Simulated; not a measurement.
# Ce2B4Ru4Pt2Si2Nd, PBE: a self-consistent calculation at fixed positions

Program: an electronic-structure code (development build), plane waves with its own PAW datasets. The cell is a stack of two films. It was generated, and needn't be a real material.

## Input

Lengths are in Å, energies in eV and positions fractional. Keys for the starting density, mixing and convergence are left out.

```yaml
crystal:
  lattice:
    - [5.113154, -0.028572, 0.106841]
    - [2.31732, -5.400215, 0.02489]
    - [0.192645, 0.039104, 9.107073]
  atoms:
    - { symbol: Ce, position: [0.799317, 0.406662, 0.412132] }
    - { symbol: B, position: [0.284626, 0.917325, 0.23042] }
    - { symbol: B, position: [0.767872, 0.392773, 0.062411] }
    - { symbol: B, position: [0.275216, 0.420924, 0.518556] }
    - { symbol: B, position: [0.795942, 0.884267, 0.360929] }
    - { symbol: Ce, position: [0.275992, 0.380604, 0.156174] }
    - { symbol: Ru, position: [0.40491, 0.051079, 0.447599] }
    - { symbol: Ru, position: [0.143172, 0.717851, 0.443147] }
    - { symbol: Ru, position: [0.635697, 0.771773, 0.150383] }
    - { symbol: Ru, position: [0.918079, 0.012731, 0.148921] }
    - { symbol: Pt, position: [0.868402, 0.146726, 0.870249] }
    - { symbol: Pt, position: [0.455168, 0.974983, 0.684134] }
    - { symbol: Si, position: [0.484937, 0.925538, 0.90925] }
    - { symbol: Si, position: [0.847611, 0.204181, 0.662497] }
    - { symbol: Nd, position: [0.193932, 0.568952, 0.779118] }
kpoints:
  mp_grid: { grid: [4, 4, 2], shift: [0.0, 0.5, 0.0] }
magnetization:
  spin_polarized: false
scf:
  occupations: { method: fermi_dirac }
  lower_state_search: "off"
hamiltonian:
  pseudopotentials: { kind: paw }
  xc: pbe
basis:
  ecutwfc: 420
```

## Result

- Free energy: -70933.1473 eV per cell, -4728.8765 eV per atom (its zero depends on the PAW datasets)
- Energy extrapolated to zero smearing: -70932.6065 eV per cell
- Valence electrons: 158
- k-points at the start of the run: 16
- Spin: not polarised

Electrons near each atom are the smooth valence density's integral over a sphere (radii in Å: Ce 1.40, B 1.15, Ru 1.40, Pt 1.40, Si 1.40, Nd 1.40). The spheres may overlap, only waves up to 11 Å⁻¹ are summed, and the values aren't ionic charges.

| Atom | Electrons |
|---|---|
| Ce 1 | 9.52 |
| B 2 | 3.61 |
| B 3 | 2.79 |
| B 4 | 3.52 |
| B 5 | 3.43 |
| Ce 6 | 9.39 |
| Ru 7 | 15.79 |
| Ru 8 | 15.83 |
| Ru 9 | 15.79 |
| Ru 10 | 15.61 |
| Pt 11 | 17.45 |
| Pt 12 | 17.45 |
| Si 13 | 3.86 |
| Si 14 | 4.55 |
| Nd 15 | 11.50 |

Long-wave Fourier components of the smooth valence density, as its integral over the cell times exp(-iG·r), in electrons:

| h k l | d, Å | Re | Im |
|---|---|---|---|
| 0 0 1 | 9.101 | -7.24 | -9.36 |
| 0 1 0 | 5.387 | 29.6 | 4.08 |
| 1 0 0 | 4.684 | -0.42 | -2.36 |
| 0 1 -1 | 4.654 | -9.71 | -10.4 |
| 0 1 1 | 4.618 | 12.8 | -4.30 |
| 0 0 2 | 4.550 | -6.14 | -1.61 |
| 1 1 0 | 4.547 | -2.78 | 3.88 |
| 1 0 1 | 4.238 | 19.6 | 19.0 |
| 1 1 1 | 4.123 | 14.2 | 2.21 |
| 1 0 -1 | 4.096 | 3.36 | 27.0 |
| 1 1 -1 | 4.014 | 15.2 | -2.29 |
| 0 1 -2 | 3.492 | -13.7 | 5.24 |
| 0 1 2 | 3.461 | 6.43 | -11.2 |
| 1 0 2 | 3.335 | 6.08 | 12.8 |

This state isn't known to be the ground state.
